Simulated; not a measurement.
# AuC4H12, PBE: a self-consistent calculation at fixed positions

Program: an electronic-structure code (development build), plane waves with its own PAW datasets. The system is an isolated atom, molecule or cluster in a periodic box.

## Input

Lengths are in Å, energies in eV and positions fractional. Keys for the starting density, mixing and convergence are left out.

```yaml
crystal:
  lattice:
    - [12.735177, 0.0, 0.0]
    - [0.0, 12.735177, 0.0]
    - [0.0, 0.0, 12.735177]
  atoms:
    - { symbol: Au, position: [0.5, 0.5, 0.5] }
    - { symbol: C, position: [0.665332427, 0.5, 0.5] }
    - { symbol: H, position: [0.693577028, 0.5, 0.580795047] }
    - { symbol: H, position: [0.693577028, 0.430029437, 0.459602476] }
    - { symbol: H, position: [0.693577028, 0.569970563, 0.459602476] }
    - { symbol: C, position: [0.5, 0.665332427, 0.5] }
    - { symbol: H, position: [0.5, 0.693577028, 0.580795047] }
    - { symbol: H, position: [0.569970563, 0.693577028, 0.459602476] }
    - { symbol: H, position: [0.430029437, 0.693577028, 0.459602476] }
    - { symbol: C, position: [0.334667573, 0.5, 0.5] }
    - { symbol: H, position: [0.306422972, 0.5, 0.580795047] }
    - { symbol: H, position: [0.306422972, 0.569970563, 0.459602476] }
    - { symbol: H, position: [0.306422972, 0.430029437, 0.459602476] }
    - { symbol: C, position: [0.5, 0.334667573, 0.5] }
    - { symbol: H, position: [0.5, 0.306422972, 0.580795047] }
    - { symbol: H, position: [0.430029437, 0.306422972, 0.459602476] }
    - { symbol: H, position: [0.569970563, 0.306422972, 0.459602476] }
kpoints:
  mp_grid: { grid: [1, 1, 1], shift: [0.0, 0.0, 0.0] }
magnetization:
  spin_polarized: true
scf:
  occupations: { method: cold, width: 0.0152 }
hamiltonian:
  pseudopotentials: { kind: paw }
  xc: pbe
basis:
  ecutwfc: 420
```

## Result

- Free energy: -14342.2416 eV per cell, -843.6613 eV per atom (its zero depends on the PAW datasets)
- Energy extrapolated to zero smearing: -14342.2400 eV per cell
- Valence electrons: 47
- k-points at the start of the run: 1
- Spin: collinear
- Total spin moment of the cell: about -1.0 μB

Electrons near each atom are the smooth valence density's integral over a sphere (radii in Å: Au 1.40, C 1.06, H 0.66). The spheres may overlap, only waves up to 11 Å⁻¹ are summed, and the values aren't ionic charges. The spin moments are the program's own, from other spheres that don't overlap.

| Atom | Electrons | Spin moment, μB |
|---|---|---|
| Au 1 | 18.20 | 0.01 |
| C 2 | 4.39 | -0.04 |
| H 3 | 0.87 | 0.00 |
| H 4 | 0.87 | 0.00 |
| H 5 | 0.87 | 0.00 |
| C 6 | 4.39 | -0.04 |
| H 7 | 0.87 | 0.00 |
| H 8 | 0.87 | 0.00 |
| H 9 | 0.87 | 0.00 |
| C 10 | 4.39 | -0.04 |
| H 11 | 0.87 | 0.00 |
| H 12 | 0.87 | 0.00 |
| H 13 | 0.87 | 0.00 |
| C 14 | 4.39 | -0.04 |
| H 15 | 0.87 | 0.00 |
| H 16 | 0.87 | 0.00 |
| H 17 | 0.87 | 0.00 |

Long-wave Fourier components of the smooth valence density, as its integral over the cell times exp(-iG·r), in electrons:

| h k l | d, Å | Re | Im |
|---|---|---|---|
| 0 0 1 | 12.735 | -44.9 | -0.06 |
| 0 1 0 | 12.735 | -37.7 | 0.00 |
| 1 0 0 | 12.735 | -37.7 | 0.00 |
| 0 1 1 | 9.005 | 36.1 | -0.04 |
| 0 1 -1 | 9.005 | 36.1 | 0.04 |
| 1 0 1 | 9.005 | 36.1 | -0.04 |
| 1 0 -1 | 9.005 | 36.1 | 0.04 |
| 1 1 0 | 9.005 | 29.3 | 0.00 |
| 1 -1 0 | 9.005 | 29.3 | 0.00 |
| 1 1 1 | 7.353 | -28.2 | 0.03 |
| 1 1 -1 | 7.353 | -28.2 | -0.03 |
| 1 -1 1 | 7.353 | -28.2 | 0.03 |
| 1 -1 -1 | 7.353 | -28.2 | -0.03 |
| 0 0 2 | 6.368 | 39.4 | 0.39 |

This state isn't known to be the ground state.
